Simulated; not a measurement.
# PdMn3N, PBE: a self-consistent calculation at fixed positions

Program: an electronic-structure code (development build), plane waves with its own PAW datasets. The cell is strained, with displaced atoms. It was generated, and needn't be a real material.

## Input

Lengths are in Å, energies in eV and positions fractional. Keys for the starting density, mixing and convergence are left out.

```yaml
crystal:
  lattice:
    - [4.055509, 0.041352, -0.078941]
    - [0.041352, 4.042018, -0.033435]
    - [-0.078941, -0.033435, 4.128347]
  atoms:
    - { symbol: Pd, position: [0.999413, 0.980086, 0.011222] }
    - { symbol: Mn, position: [0.997311, 0.519539, 0.506218] }
    - { symbol: Mn, position: [0.474562, 0.009423, 0.490111] }
    - { symbol: Mn, position: [0.496052, 0.501738, 0.010595] }
    - { symbol: "N", position: [0.501761, 0.534341, 0.515718] }
kpoints:
  mp_grid: { grid: [5, 5, 4], shift: [0.5, 0.0, 0.5] }
magnetization:
  spin_polarized: false
scf:
  occupations: { method: fermi_dirac }
  lower_state_search: "off"
hamiltonian:
  pseudopotentials: { kind: paw }
  xc: pbe
basis:
  ecutwfc: 420
```

## Result

- Free energy: -19051.9359 eV per cell, -3810.3872 eV per atom (its zero depends on the PAW datasets)
- Energy extrapolated to zero smearing: -19051.7683 eV per cell
- Valence electrons: 68
- k-points at the start of the run: 50
- Spin: not polarised

Electrons near each atom are the smooth valence density's integral over a sphere (radii in Å: Pd 1.40, Mn 1.40, N 1.02). The spheres may overlap, only waves up to 11 Å⁻¹ are summed, and the values aren't ionic charges.

| Atom | Electrons |
|---|---|
| Pd 1 | 17.18 |
| Mn 2 | 14.55 |
| Mn 3 | 14.59 |
| Mn 4 | 14.46 |
| N 5 | 4.95 |

Long-wave Fourier components of the smooth valence density, as its integral over the cell times exp(-iG·r), in electrons:

| h k l | d, Å | Re | Im |
|---|---|---|---|
| 0 0 1 | 4.126 | -1.96 | -1.71 |
| 1 0 0 | 4.053 | -1.79 | -1.93 |
| 0 1 0 | 4.041 | -1.89 | 3.50 |
| 1 0 -1 | 2.948 | 4.40 | 0.62 |
| 0 1 -1 | 2.910 | 4.19 | 1.63 |
| 1 1 0 | 2.890 | 4.26 | 0.90 |
| 0 1 1 | 2.864 | 4.00 | -1.27 |
| 1 0 1 | 2.837 | 3.95 | 1.76 |
| 1 -1 0 | 2.833 | 4.40 | -3.91 |
| 1 1 -1 | 2.412 | 33.0 | 2.68 |
| 1 -1 -1 | 2.353 | 32.3 | 2.52 |
| 1 1 1 | 2.325 | 32.1 | 1.07 |
| 1 -1 1 | 2.319 | 31.5 | 0.98 |
| 0 0 2 | 2.063 | 32.7 | -2.19 |

This state isn't known to be the ground state.
